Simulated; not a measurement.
# Gd4Ir8, r2SCAN: a self-consistent calculation at fixed positions

Program: an electronic-structure code (development build), plane waves with its own PAW datasets. The cell is a slab in vacuum. It was generated, and needn't be a real material.

## Input

Lengths are in Å, energies in eV and positions fractional. Keys for the starting density, mixing and convergence are left out.

```yaml
crystal:
  lattice:
    - [5.391055, 0.0, 0.0]
    - [2.653519, -4.793945, 0.0]
    - [0.0, 0.0, 24.29459151]
  atoms:
    - { symbol: Gd, position: [0.181674, 0.224911, 0.41744289] }
    - { symbol: Gd, position: [0.499383, 0.516941, 0.5992811] }
    - { symbol: Gd, position: [0.515108, 0.504466, 0.45735187] }
    - { symbol: Gd, position: [0.853621, 0.816527, 0.65012789] }
    - { symbol: Ir, position: [0.701579, 0.715938, 0.34987211] }
    - { symbol: Ir, position: [0.04838, 0.966826, 0.52947372] }
    - { symbol: Ir, position: [0.877596, 0.81503, 0.4257655] }
    - { symbol: Ir, position: [0.152041, 0.195472, 0.61745588] }
    - { symbol: Ir, position: [0.18475, 0.729559, 0.35696589] }
    - { symbol: Ir, position: [0.456683, 0.006296, 0.52936722] }
    - { symbol: Ir, position: [0.65683, 0.236819, 0.35039211] }
    - { symbol: Ir, position: [0.958727, 0.522727, 0.52499782] }
kpoints:
  mp_grid: { grid: [4, 4, 1], shift: [0.0, 0.5, 0.0] }
magnetization:
  spin_polarized: false
scf:
  occupations: { method: methfessel_paxton, width: 0.215 }
  lower_state_search: "off"
hamiltonian:
  pseudopotentials: { kind: paw }
  xc: r2scan
efield:
  axis: 3
  dipole_correction: true
  amplitude: -0.161
basis:
  ecutwfc: 500
```

## Result

- Free energy: -132940.5724 eV per cell, -11078.3810 eV per atom (its zero depends on the PAW datasets)
- Energy extrapolated to zero smearing: -132940.6031 eV per cell
- Valence electrons: 208
- k-points at the start of the run: 8
- Spin: not polarised

Electrons near each atom are the smooth valence density's integral over a sphere (radii in Å: Gd 1.40, Ir 1.40). The spheres may overlap, only waves up to 11 Å⁻¹ are summed, and the values aren't ionic charges.

| Atom | Electrons |
|---|---|
| Gd 1 | 15.93 |
| Gd 2 | 15.88 |
| Gd 3 | 15.96 |
| Gd 4 | 15.80 |
| Ir 5 | 16.13 |
| Ir 6 | 16.13 |
| Ir 7 | 16.51 |
| Ir 8 | 15.92 |
| Ir 9 | 16.22 |
| Ir 10 | 16.14 |
| Ir 11 | 15.87 |
| Ir 12 | 15.98 |

Long-wave Fourier components of the smooth valence density, as its integral over the cell times exp(-iG·r), in electrons:

| h k l | d, Å | Re | Im |
|---|---|---|---|
| 0 0 1 | 24.295 | -165 | -16.6 |
| 0 0 2 | 12.147 | 67.5 | 18.0 |
| 0 0 3 | 8.098 | 18.8 | -3.18 |
| 0 0 4 | 6.074 | -47.1 | -14.3 |
| 0 0 5 | 4.859 | 21.3 | 20.1 |
| 0 1 0 | 4.794 | -0.27 | 17.5 |
| 1 0 0 | 4.717 | 10.9 | 5.27 |
| 0 1 1 | 4.703 | 6.36 | -5.52 |
| 0 1 -1 | 4.703 | -5.46 | -16.2 |
| 1 1 0 | 4.681 | -5.89 | 5.29 |
| 1 0 1 | 4.630 | -1.52 | 8.24 |
| 1 0 -1 | 4.630 | -16.6 | -6.67 |
| 1 1 1 | 4.597 | 13.5 | -8.50 |
| 1 1 -1 | 4.597 | -1.94 | 8.35 |

This state isn't known to be the ground state.
